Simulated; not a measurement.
# Ca2C2O6S, r2SCAN: a self-consistent calculation at fixed positions

Program: an electronic-structure code (development build), plane waves with its own PAW datasets. The cell is a crystal's, with a point defect. It was generated, and needn't be a real material.

## Input

Lengths are in Å, energies in eV and positions fractional. Keys for the starting density, mixing and convergence are left out.

```yaml
crystal:
  lattice:
    - [5.202671, 0.012939, 0.067187]
    - [-2.59013, 4.535758, -0.090218]
    - [-2.520287, 1.432367, 5.949364]
  atoms:
    - { symbol: Ca, position: [0.998052, 0.994861, 0.997532] }
    - { symbol: Ca, position: [0.493985, 0.498308, 0.49783] }
    - { symbol: C, position: [0.244321, 0.74796, 0.746048] }
    - { symbol: C, position: [0.752098, 0.250044, 0.252061] }
    - { symbol: O, position: [0.501285, 0.740658, 0.748717] }
    - { symbol: O, position: [0.245694, 0.998586, 0.749957] }
    - { symbol: O, position: [0.997464, 0.49694, 0.75319] }
    - { symbol: O, position: [0.495182, 0.251024, 0.245106] }
    - { symbol: O, position: [0.741526, 0.990479, 0.251412] }
    - { symbol: O, position: [0.005347, 0.49948, 0.254417] }
    - { symbol: S, position: [0.818059, 0.111728, 0.53784] }
kpoints:
  mp_grid: { grid: [4, 4, 3], shift: [0.0, 0.5, 0.0] }
magnetization:
  spin_polarized: false
scf:
  occupations: { method: methfessel_paxton, width: 0.2715 }
  lower_state_search: "off"
hamiltonian:
  pseudopotentials: { kind: paw }
  xc: r2scan
basis:
  ecutwfc: 500
```

## Result

- Free energy: -8463.1224 eV per cell, -769.3748 eV per atom (its zero depends on the PAW datasets)
- Energy extrapolated to zero smearing: -8463.1062 eV per cell
- Valence electrons: 70
- k-points at the start of the run: 24
- Spin: not polarised

Electrons near each atom are the smooth valence density's integral over a sphere (radii in Å: Ca 1.40, C 1.06, O 0.95, S 1.32). The spheres may overlap, only waves up to 11 Å⁻¹ are summed, and the values aren't ionic charges.

| Atom | Electrons |
|---|---|
| Ca 1 | 8.37 |
| Ca 2 | 8.41 |
| C 3 | 5.53 |
| C 4 | 5.93 |
| O 5 | 5.89 |
| O 6 | 5.93 |
| O 7 | 5.93 |
| O 8 | 5.96 |
| O 9 | 5.93 |
| O 10 | 5.96 |
| S 11 | 5.75 |

Long-wave Fourier components of the smooth valence density, as its integral over the cell times exp(-iG·r), in electrons:

| h k l | d, Å | Re | Im |
|---|---|---|---|
| 0 0 1 | 5.999 | -4.80 | 1.11 |
| 0 1 0 | 4.430 | 2.60 | -2.26 |
| 1 0 0 | 4.398 | 1.67 | 3.28 |
| 1 -1 -1 | 4.333 | 1.84 | -4.40 |
| 1 -1 0 | 4.084 | -2.17 | 3.86 |
| 1 0 -1 | 4.026 | -2.17 | -4.14 |
| 0 1 1 | 4.014 | -3.72 | 3.08 |
| 0 1 -1 | 3.237 | 22.6 | 1.41 |
| 1 0 1 | 3.206 | 23.0 | -1.51 |
| 1 -1 -2 | 3.129 | 22.7 | 2.18 |
| 0 0 2 | 2.999 | -17.5 | -0.79 |
| 1 -1 1 | 2.861 | 0.40 | -2.61 |
| 1 0 -2 | 2.803 | 0.10 | 1.64 |
| 0 1 2 | 2.787 | 1.19 | -2.46 |

This state isn't known to be the ground state.
